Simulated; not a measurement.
# Si2C2OH7F, PBE: a self-consistent calculation at fixed positions

Program: an electronic-structure code (development build), plane waves with its own PAW datasets. The system is an isolated atom, molecule or cluster in a periodic box.

## Input

Lengths are in Å, energies in eV and positions fractional. Keys for the starting density, mixing and convergence are left out.

```yaml
crystal:
  lattice:
    - [11.347919, 0.0, 0.0]
    - [0.0, 12.170971, 0.0]
    - [0.0, 0.0, 11.501544]
  atoms:
    - { symbol: Si, position: [0.511076668, 0.620157905, 0.552245334] }
    - { symbol: C, position: [0.518450878, 0.477314183, 0.607698161] }
    - { symbol: Si, position: [0.486066844, 0.382989714, 0.477154365] }
    - { symbol: C, position: [0.598665468, 0.350032201, 0.387765321] }
    - { symbol: O, position: [0.398634676, 0.635140278, 0.452011653] }
    - { symbol: H, position: [0.62988043, 0.65678504, 0.503541532] }
    - { symbol: H, position: [0.487196675, 0.698621094, 0.651032468] }
    - { symbol: F, position: [0.429720671, 0.468989705, 0.681079867] }
    - { symbol: H, position: [0.597017912, 0.464132788, 0.6421426] }
    - { symbol: H, position: [0.377586868, 0.339944015, 0.462457438] }
    - { symbol: H, position: [0.676762423, 0.383296107, 0.40167818] }
    - { symbol: H, position: [0.581600718, 0.301378906, 0.318920133] }
    - { symbol: H, position: [0.323237577, 0.631275213, 0.482193951] }
kpoints:
  mp_grid: { grid: [1, 1, 1], shift: [0.0, 0.0, 0.0] }
magnetization:
  spin_polarized: false
scf:
  occupations: { method: fermi_dirac }
  lower_state_search: "off"
hamiltonian:
  pseudopotentials: { kind: paw }
  xc: pbe
basis:
  ecutwfc: 420
```

## Result

- Free energy: -3257.3698 eV per cell, -250.5669 eV per atom (its zero depends on the PAW datasets)
- Energy extrapolated to zero smearing: -3257.3698 eV per cell
- Valence electrons: 36
- k-points at the start of the run: 1
- Spin: not polarised

Electrons near each atom are the smooth valence density's integral over a sphere (radii in Å: Si 1.40, C 1.06, O 0.95, H 0.66, F 0.96). The spheres may overlap, only waves up to 11 Å⁻¹ are summed, and the values aren't ionic charges.

| Atom | Electrons |
|---|---|
| Si 1 | 4.54 |
| C 2 | 5.01 |
| Si 3 | 4.34 |
| C 4 | 4.50 |
| O 5 | 5.93 |
| H 6 | 0.70 |
| H 7 | 0.72 |
| F 8 | 6.90 |
| H 9 | 1.01 |
| H 10 | 0.80 |
| H 11 | 1.00 |
| H 12 | 0.97 |
| H 13 | 1.16 |

Long-wave Fourier components of the smooth valence density, as its integral over the cell times exp(-iG·r), in electrons:

| h k l | d, Å | Re | Im |
|---|---|---|---|
| 0 1 0 | 12.171 | -26.1 | -0.72 |
| 0 0 1 | 11.502 | -26.7 | 4.71 |
| 1 0 0 | 11.348 | -30.1 | -2.79 |
| 0 1 1 | 8.360 | 16.7 | -7.14 |
| 0 1 -1 | 8.360 | 20.8 | 5.24 |
| 1 1 0 | 8.300 | 26.3 | 3.38 |
| 1 -1 0 | 8.300 | 17.9 | 2.07 |
| 1 0 1 | 8.078 | 25.0 | -3.12 |
| 1 0 -1 | 8.078 | 19.1 | 7.22 |
| 1 1 1 | 6.730 | -19.8 | 2.20 |
| 1 1 -1 | 6.730 | -18.4 | -4.23 |
| 1 -1 1 | 6.730 | -16.2 | 6.70 |
| 1 -1 -1 | 6.730 | -8.21 | -11.4 |
| 0 2 0 | 6.085 | 6.63 | 1.74 |

This state isn't known to be the ground state.
